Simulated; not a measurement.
# PbMgC2O6, r2SCAN: a self-consistent calculation at fixed positions

Program: an electronic-structure code (development build), plane waves with its own PAW datasets. The cell is a known structure type with other elements put in, then strained and with its atoms displaced. It was generated, and needn't be a real material.

## Input

Lengths are in Å, energies in eV and positions fractional. Keys for the starting density, mixing and convergence are left out.

```yaml
crystal:
  lattice:
    - [2.370704, 4.132551, -0.033844]
    - [-2.325463, 4.106432, 0.012372]
    - [-0.065521, -2.759858, 5.413472]
  atoms:
    - { symbol: Pb, position: [0.995078, 0.995401, 0.997939] }
    - { symbol: Mg, position: [0.498832, 0.501649, 0.500749] }
    - { symbol: C, position: [0.241838, 0.253346, 0.739983] }
    - { symbol: C, position: [0.757775, 0.752574, 0.259056] }
    - { symbol: O, position: [0.762573, 0.775982, 0.837772] }
    - { symbol: O, position: [0.306563, 0.767738, 0.838726] }
    - { symbol: O, position: [0.770197, 0.316395, 0.841337] }
    - { symbol: O, position: [0.232439, 0.248237, 0.170768] }
    - { symbol: O, position: [0.679939, 0.24137, 0.160863] }
    - { symbol: O, position: [0.23523, 0.687259, 0.163933] }
kpoints:
  mp_grid: { grid: [5, 5, 4], shift: [0.5, 0.0, 0.5] }
magnetization:
  spin_polarized: false
scf:
  occupations: { method: fermi_dirac }
  lower_state_search: "off"
hamiltonian:
  pseudopotentials: { kind: paw }
  xc: r2scan
basis:
  ecutwfc: 500
```

## Result

- Free energy: -17720.7341 eV per cell, -1772.0734 eV per atom (its zero depends on the PAW datasets)
- Energy extrapolated to zero smearing: -17720.6397 eV per cell
- Valence electrons: 68
- k-points at the start of the run: 50
- Spin: not polarised

Electrons near each atom are the smooth valence density's integral over a sphere (radii in Å: Pb 1.40, Mg 1.40, C 1.06, O 0.95). The spheres may overlap, only waves up to 11 Å⁻¹ are summed, and the values aren't ionic charges.

| Atom | Electrons |
|---|---|
| Pb 1 | 16.01 |
| Mg 2 | 9.02 |
| C 3 | 2.82 |
| C 4 | 2.82 |
| O 5 | 5.90 |
| O 6 | 5.78 |
| O 7 | 5.81 |
| O 8 | 5.73 |
| O 9 | 5.75 |
| O 10 | 5.83 |

Long-wave Fourier components of the smooth valence density, as its integral over the cell times exp(-iG·r), in electrons:

| h k l | d, Å | Re | Im |
|---|---|---|---|
| 0 0 1 | 5.405 | 19.3 | -0.05 |
| 1 1 -1 | 3.997 | -0.67 | 0.53 |
| 1 0 0 | 3.956 | -0.16 | 0.05 |
| 0 1 0 | 3.952 | -0.87 | 0.30 |
| 1 0 -1 | 3.687 | 19.5 | 0.25 |
| 1 1 0 | 3.665 | 18.9 | 1.04 |
| 0 1 -1 | 3.610 | 19.1 | -0.52 |
| 1 1 -2 | 2.897 | 9.21 | 0.07 |
| 0 1 1 | 2.889 | 8.67 | 0.93 |
| 1 0 1 | 2.855 | 8.68 | 0.88 |
| 0 0 2 | 2.703 | -1.61 | 0.47 |
| 1 0 -2 | 2.567 | 7.71 | 0.26 |
| 1 1 1 | 2.542 | 8.41 | 0.70 |
| 0 1 -2 | 2.517 | 7.83 | -0.46 |

This state isn't known to be the ground state.
